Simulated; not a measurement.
# Ni4B4, r2SCANh: a self-consistent calculation at fixed positions

Program: an electronic-structure code (development build), plane waves with its own PAW datasets. The cell is strained, with displaced atoms. It was generated, and needn't be a real material.

## Input

Lengths are in Å, energies in eV and positions fractional. Keys for the starting density, mixing and convergence are left out.

```yaml
crystal:
  lattice:
    - [2.664899, 0.003119, 2.938491]
    - [1.237956, -3.620097, 0.089298]
    - [2.660354, 0.144565, -2.934009]
  atoms:
    - { symbol: Ni, position: [0.178768, 0.65169, 0.960439] }
    - { symbol: Ni, position: [0.698601, 0.677653, 0.454695] }
    - { symbol: Ni, position: [0.356218, 0.280148, 0.590614] }
    - { symbol: Ni, position: [0.816517, 0.352604, 0.061746] }
    - { symbol: B, position: [0.363637, 0.046906, 0.025741] }
    - { symbol: B, position: [0.832459, 0.131917, 0.591261] }
    - { symbol: B, position: [0.168654, 0.811853, 0.400382] }
    - { symbol: B, position: [0.60601, 0.796282, 0.951191] }
kpoints:
  mp_grid: { grid: [3, 3, 3], shift: [0, 0, 0] }
magnetization:
  spin_polarized: false
scf:
  occupations: { method: fermi_dirac }
hamiltonian:
  pseudopotentials: { kind: paw }
  xc: r2scanh
basis:
  ecutwfc: 500
```

## Result

The hybrid ran on the mesh above. Its free energy and density were then corrected to a 5×5×5 mesh, by adding the change that an r2SCAN run showed between the two meshes.

- Free energy: -23997.1773 eV per cell, -2999.6472 eV per atom (its zero depends on the PAW datasets)
- Valence electrons: 84
- k-points at the start of the run: 14
- Spin: not polarised

Electrons near each atom are the smooth valence density's integral over a sphere (radii in Å: Ni 1.38, B 1.15). The spheres may overlap, only waves up to 11 Å⁻¹ are summed, and the values aren't ionic charges.

| Atom | Electrons |
|---|---|
| Ni 1 | 19.26 |
| Ni 2 | 19.18 |
| Ni 3 | 19.09 |
| Ni 4 | 19.14 |
| B 5 | 4.20 |
| B 6 | 3.36 |
| B 7 | 3.35 |
| B 8 | 4.55 |

Long-wave Fourier components of the smooth valence density, as the integral over the cell of the density times exp(-iG·r), in electrons:

| h k l | d, Å | Re | Im |
|---|---|---|---|
| 0 0 1 | 3.869 | 2.12 | 2.08 |
| 1 0 0 | 3.818 | -2.46 | 2.39 |
| 0 1 0 | 3.650 | -22.7 | 0.60 |
| 1 1 0 | 3.055 | -5.17 | -0.45 |
| 0 1 1 | 2.957 | -2.09 | 2.55 |
| 1 0 -1 | 2.934 | 3.53 | 0.21 |
| 1 0 1 | 2.543 | 32.3 | -7.55 |
| 1 1 1 | 2.457 | 9.09 | -3.39 |
| 0 1 -1 | 2.430 | -10.1 | -0.58 |
| 1 -1 0 | 2.356 | -1.97 | -7.58 |
| 1 1 -1 | 2.342 | 36.2 | 2.28 |
| 1 -1 -1 | 2.235 | -40.3 | 1.23 |
| 0 0 2 | 1.935 | 30.4 | -5.86 |
| 2 0 0 | 1.909 | -23.7 | 3.33 |

This state isn't known to be the ground state. Spin polarisation was switched off, and a magnetic state may lie much lower.
